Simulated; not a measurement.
# Tl2F6BeMo, a composed functional: a self-consistent calculation at fixed positions

Program: an electronic-structure code (development build), plane waves with its own PAW datasets. The cell is a known structure type with other elements put in, at an estimated volume. It was generated, and needn't be a real material.

## Input

Lengths are in Å, energies in eV and positions fractional. Keys for the starting density, mixing and convergence are left out.

```yaml
crystal:
  lattice:
    - [0.0, 4.14248602, 4.14248602]
    - [4.14248602, 0.0, 4.14248602]
    - [4.14248602, 4.14248602, 0.0]
  atoms:
    - { symbol: Tl, position: [0.25, 0.25, 0.25] }
    - { symbol: Tl, position: [0.75, 0.75, 0.75] }
    - { symbol: F, position: [0.765, 0.235, 0.235] }
    - { symbol: F, position: [0.235, 0.765, 0.235] }
    - { symbol: F, position: [0.235, 0.765, 0.765] }
    - { symbol: F, position: [0.765, 0.235, 0.765] }
    - { symbol: F, position: [0.235, 0.235, 0.765] }
    - { symbol: F, position: [0.765, 0.765, 0.235] }
    - { symbol: Be, position: [0.5, 0.5, 0.5] }
    - { symbol: Mo, position: [0.0, 0.0, 0.0] }
kpoints:
  mp_grid: { grid: [4, 4, 4], shift: [0.0, 0.0, 0.0] }
magnetization:
  spin_polarized: false
scf:
  occupations: { method: fermi_dirac }
  lower_state_search: "off"
hamiltonian:
  pseudopotentials: { kind: paw }
  xc: { exchange: { rpbe: 0.84, rpw86: 0.16 }, correlation: lda }
basis:
  ecutwfc: 420
```

## Result

- Free energy: -33165.7649 eV per cell, -3316.5765 eV per atom (its zero depends on the PAW datasets)
- Energy extrapolated to zero smearing: -33165.5486 eV per cell
- Valence electrons: 84
- k-points at the start of the run: 8
- Spin: not polarised

Electrons near each atom are the smooth valence density's integral over a sphere (radii in Å: Tl 1.40, F 0.96, Be 1.31, Mo 1.40). The spheres may overlap, only waves up to 11 Å⁻¹ are summed, and the values aren't ionic charges.

| Atom | Electrons |
|---|---|
| Tl 1 | 11.20 |
| Tl 2 | 11.20 |
| F 3 | 6.78 |
| F 4 | 6.78 |
| F 5 | 6.78 |
| F 6 | 6.78 |
| F 7 | 6.78 |
| F 8 | 6.78 |
| Be 9 | 1.13 |
| Mo 10 | 13.55 |

Long-wave Fourier components of the smooth valence density, as its integral over the cell times exp(-iG·r), in electrons:

| h k l | d, Å | Re | Im |
|---|---|---|---|
| 0 0 1 | 4.783 | 13.3 | 0.00 |
| 0 1 0 | 4.783 | 13.3 | 0.00 |
| 1 0 0 | 4.783 | 13.3 | 0.00 |
| 1 1 1 | 4.783 | 13.3 | 0.00 |
| 0 1 1 | 4.143 | 5.18 | 0.00 |
| 1 0 1 | 4.143 | 5.18 | 0.00 |
| 1 1 0 | 4.143 | 5.18 | 0.00 |
| 0 1 -1 | 2.929 | 10.9 | 0.00 |
| 1 0 -1 | 2.929 | 10.9 | 0.00 |
| 1 1 2 | 2.929 | 10.9 | 0.00 |
| 1 2 1 | 2.929 | 10.9 | 0.00 |
| 1 -1 0 | 2.929 | 10.9 | 0.00 |
| 2 1 1 | 2.929 | 10.9 | 0.00 |
| 1 1 -1 | 2.498 | 5.30 | 0.00 |

This state isn't known to be the ground state.
